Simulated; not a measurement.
# Ni3Ta, r2SCAN: a self-consistent calculation at fixed positions

Program: an electronic-structure code (development build), plane waves with its own PAW datasets. The cell is a slab in vacuum. It was generated, and needn't be a real material.

## Input

Lengths are in Å, energies in eV and positions fractional. Keys for the starting density, mixing and convergence are left out.

```yaml
crystal:
  lattice:
    - [4.392242, 0.0, 0.0]
    - [1.400385, -3.221869, 0.0]
    - [0.0, 0.0, 19.21545417]
  atoms:
    - { symbol: Ni, position: [0.646528, 0.159992, 0.48623204], spin: 2.0 }
    - { symbol: Ni, position: [0.839015, 0.550847, 0.55764772], spin: 2.0 }
    - { symbol: Ta, position: [0.22272, 0.882545, 0.52951638] }
    - { symbol: Ni, position: [0.063852, 0.466452, 0.44235228], spin: 2.0 }
kpoints:
  mp_grid: { grid: [5, 6, 1], shift: [0.5, 0.5, 0.0] }
magnetization:
  spin_polarized: true
scf:
  occupations: { method: fermi_dirac }
hamiltonian:
  pseudopotentials: { kind: paw }
  xc: r2scan
efield:
  axis: 3
  dipole_correction: true
basis:
  ecutwfc: 500
```

## Result

- Free energy: -27475.9755 eV per cell, -6868.9939 eV per atom (its zero depends on the PAW datasets)
- Energy extrapolated to zero smearing: -27475.9097 eV per cell
- Valence electrons: 67
- k-points at the start of the run: 15
- Spin: collinear
- Total spin moment of the cell: about 0.9 μB

Electrons near each atom are the smooth valence density's integral over a sphere (radii in Å: Ni 1.38, Ta 1.40). The spheres may overlap, only waves up to 11 Å⁻¹ are summed, and the values aren't ionic charges. The spin moments are the program's own, from other spheres that don't overlap.

| Atom | Electrons | Spin moment, μB |
|---|---|---|
| Ni 1 | 17.95 | -0.05 |
| Ni 2 | 18.01 | 0.22 |
| Ta 3 | 11.36 | 0.01 |
| Ni 4 | 17.59 | 0.62 |

Long-wave Fourier components of the smooth valence density, as its integral over the cell times exp(-iG·r), in electrons:

| h k l | d, Å | Re | Im |
|---|---|---|---|
| 0 0 1 | 19.215 | -63.7 | 0.82 |
| 0 0 2 | 9.608 | 54.5 | -1.35 |
| 0 0 3 | 6.405 | -41.3 | 1.44 |
| 0 0 4 | 4.804 | 26.3 | -1.08 |
| 1 0 0 | 4.028 | 14.3 | 10.7 |
| 1 0 1 | 3.942 | -16.9 | -11.3 |
| 1 0 -1 | 3.942 | -8.72 | -9.42 |
| 0 0 5 | 3.843 | -11.8 | 0.34 |
| 1 0 2 | 3.715 | 15.9 | 11.0 |
| 1 0 -2 | 3.715 | 1.29 | 7.70 |
| 1 0 3 | 3.410 | -11.5 | -9.80 |
| 1 0 -3 | 3.410 | 6.52 | -5.92 |
| 0 1 0 | 3.222 | -14.3 | -5.78 |
| 1 1 0 | 3.219 | -14.1 | 2.67 |

This state isn't known to be the ground state.
